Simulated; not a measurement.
# O4Pd4Sn, LDA: a self-consistent calculation at fixed positions

Program: an electronic-structure code (development build), plane waves with its own PAW datasets. The cell is a crystal's, with a point defect. It was generated, and needn't be a real material.

## Input

Lengths are in Å, energies in eV and positions fractional. Keys for the starting density, mixing and convergence are left out.

```yaml
crystal:
  lattice:
    - [6.69208, -0.044785, -0.091376]
    - [-0.022392, 3.235326, -0.055821]
    - [-0.080333, -0.09815, 5.782118]
  atoms:
    - { symbol: O, position: [0.008177, 0.998529, 0.246513] }
    - { symbol: O, position: [0.503894, 0.976307, 0.250128] }
    - { symbol: O, position: [0.996232, 0.002414, 0.751267] }
    - { symbol: O, position: [0.490831, 0.008779, 0.761815] }
    - { symbol: Pd, position: [0.252577, 0.007733, 0.997468] }
    - { symbol: Pd, position: [0.745838, 0.997465, 0.99805] }
    - { symbol: Pd, position: [0.002656, 0.488923, 0.505382] }
    - { symbol: Pd, position: [0.495605, 0.484748, 0.506858] }
    - { symbol: Sn, position: [0.76395, 0.9714, 0.620731] }
kpoints:
  mp_grid: { grid: [3, 6, 3], shift: [0.5, 0.0, 0.5] }
magnetization:
  spin_polarized: false
scf:
  occupations: { method: fermi_dirac }
  lower_state_search: "off"
hamiltonian:
  pseudopotentials: { kind: paw }
  xc: lda
basis:
  ecutwfc: 420
```

## Result

- Free energy: -35465.5623 eV per cell, -3940.6180 eV per atom (its zero depends on the PAW datasets)
- Energy extrapolated to zero smearing: -35465.4787 eV per cell
- Valence electrons: 110
- k-points at the start of the run: 28
- Spin: not polarised

Electrons near each atom are the smooth valence density's integral over a sphere (radii in Å: O 0.95, Pd 1.40, Sn 1.40). The spheres may overlap, only waves up to 11 Å⁻¹ are summed, and the values aren't ionic charges.

| Atom | Electrons |
|---|---|
| O 1 | 5.47 |
| O 2 | 5.47 |
| O 3 | 5.84 |
| O 4 | 5.62 |
| Pd 5 | 17.07 |
| Pd 6 | 17.51 |
| Pd 7 | 17.60 |
| Pd 8 | 17.44 |
| Sn 9 | 14.03 |

Long-wave Fourier components of the smooth valence density, as its integral over the cell times exp(-iG·r), in electrons:

| h k l | d, Å | Re | Im |
|---|---|---|---|
| 1 0 0 | 6.690 | 0.38 | 11.1 |
| 0 0 1 | 5.778 | -7.80 | 9.65 |
| 1 0 -1 | 4.434 | 5.60 | -7.56 |
| 1 0 1 | 4.314 | -8.51 | -6.45 |
| 2 0 0 | 3.345 | 9.72 | 1.62 |
| 0 1 0 | 3.234 | 26.5 | -0.45 |
| 2 0 -1 | 2.930 | -37.1 | 3.42 |
| 1 -1 0 | 2.928 | 2.47 | 7.99 |
| 1 1 0 | 2.895 | -1.94 | 7.91 |
| 0 0 2 | 2.889 | 28.4 | -8.43 |
| 0 1 -1 | 2.864 | 39.3 | -4.38 |
| 2 0 1 | 2.860 | -40.9 | -6.19 |
| 0 1 1 | 2.781 | 38.5 | 5.14 |
| 1 0 -2 | 2.679 | -7.74 | 1.52 |

This state isn't known to be the ground state.
